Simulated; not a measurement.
# Na2Be2Sb2Cd2W2O8, PBE: a self-consistent calculation at fixed positions

Program: an electronic-structure code (development build), plane waves with its own PAW datasets. The cell is a stack of two films. It was generated, and needn't be a real material.

## Input

Lengths are in Å, energies in eV and positions fractional. Keys for the starting density, mixing and convergence are left out.

```yaml
crystal:
  lattice:
    - [7.776918, 0.003442, -0.093917]
    - [-0.002042, -4.660475, 0.023243]
    - [-0.112282, -0.046846, 9.057087]
  atoms:
    - { symbol: Na, position: [0.143114, 0.449917, 0.348586] }
    - { symbol: Na, position: [0.636799, 0.444768, 0.340903] }
    - { symbol: Be, position: [0.88961, 0.449196, 0.065617] }
    - { symbol: Be, position: [0.384474, 0.948217, 0.205053] }
    - { symbol: Sb, position: [0.388353, 0.444652, 0.069299] }
    - { symbol: Sb, position: [0.890333, 0.955658, 0.207077] }
    - { symbol: Cd, position: [0.256693, 0.509056, 0.828422] }
    - { symbol: Cd, position: [0.857777, 0.511409, 0.588628] }
    - { symbol: W, position: [0.736822, 0.006473, 0.833189] }
    - { symbol: W, position: [0.371819, 0.013452, 0.583241] }
    - { symbol: O, position: [0.648095, 0.212017, 0.685409] }
    - { symbol: O, position: [0.644339, 0.818306, 0.489247] }
    - { symbol: O, position: [0.450052, 0.80329, 0.73743] }
    - { symbol: O, position: [0.45792, 0.187691, 0.927124] }
    - { symbol: O, position: [0.921787, 0.243964, 0.893686] }
    - { symbol: O, position: [0.925214, 0.76599, 0.765137] }
    - { symbol: O, position: [0.183243, 0.769477, 0.52544] }
    - { symbol: O, position: [0.179342, 0.247685, 0.651647] }
kpoints:
  mp_grid: { grid: [3, 4, 2], shift: [0.0, 0.5, 0.0] }
magnetization:
  spin_polarized: false
scf:
  occupations: { method: fermi_dirac }
  lower_state_search: "off"
hamiltonian:
  pseudopotentials: { kind: paw }
  xc: pbe
basis:
  ecutwfc: 420
```

## Result

- Free energy: -57933.7606 eV per cell, -3218.5423 eV per atom (its zero depends on the PAW datasets)
- Energy extrapolated to zero smearing: -57933.6236 eV per cell
- Valence electrons: 168
- k-points at the start of the run: 12
- Spin: not polarised

Electrons near each atom are the smooth valence density's integral over a sphere (radii in Å: Na 1.40, Be 1.31, Sb 1.40, Cd 1.40, W 1.40, O 0.95). The spheres may overlap, only waves up to 11 Å⁻¹ are summed, and the values aren't ionic charges.

| Atom | Electrons |
|---|---|
| Na 1 | 8.33 |
| Na 2 | 8.39 |
| Be 3 | 1.56 |
| Be 4 | 1.28 |
| Sb 5 | 13.57 |
| Sb 6 | 13.00 |
| Cd 7 | 18.93 |
| Cd 8 | 18.68 |
| W 9 | 12.89 |
| W 10 | 12.75 |
| O 11 | 5.75 |
| O 12 | 5.44 |
| O 13 | 5.74 |
| O 14 | 5.68 |
| O 15 | 5.63 |
| O 16 | 5.61 |
| O 17 | 5.57 |
| O 18 | 5.61 |

Long-wave Fourier components of the smooth valence density, as its integral over the cell times exp(-iG·r), in electrons:

| h k l | d, Å | Re | Im |
|---|---|---|---|
| 0 0 1 | 9.055 | -10.4 | 36.7 |
| 1 0 0 | 7.775 | -1.80 | -0.31 |
| 1 0 -1 | 5.971 | -13.7 | -4.77 |
| 1 0 1 | 5.829 | -2.06 | -13.0 |
| 0 1 0 | 4.660 | -18.0 | -4.90 |
| 0 0 2 | 4.527 | -11.1 | -3.25 |
| 0 1 1 | 4.161 | 2.31 | -13.2 |
| 0 1 -1 | 4.127 | 1.24 | -13.5 |
| 1 -1 0 | 3.998 | -2.67 | 13.6 |
| 1 1 0 | 3.996 | -9.39 | 25.7 |
| 1 0 -2 | 3.955 | -14.1 | -4.92 |
| 2 0 0 | 3.888 | -21.7 | 28.4 |
| 1 0 2 | 3.872 | -6.72 | -8.08 |
| 1 -1 -1 | 3.687 | 26.6 | 51.6 |

This state isn't known to be the ground state.
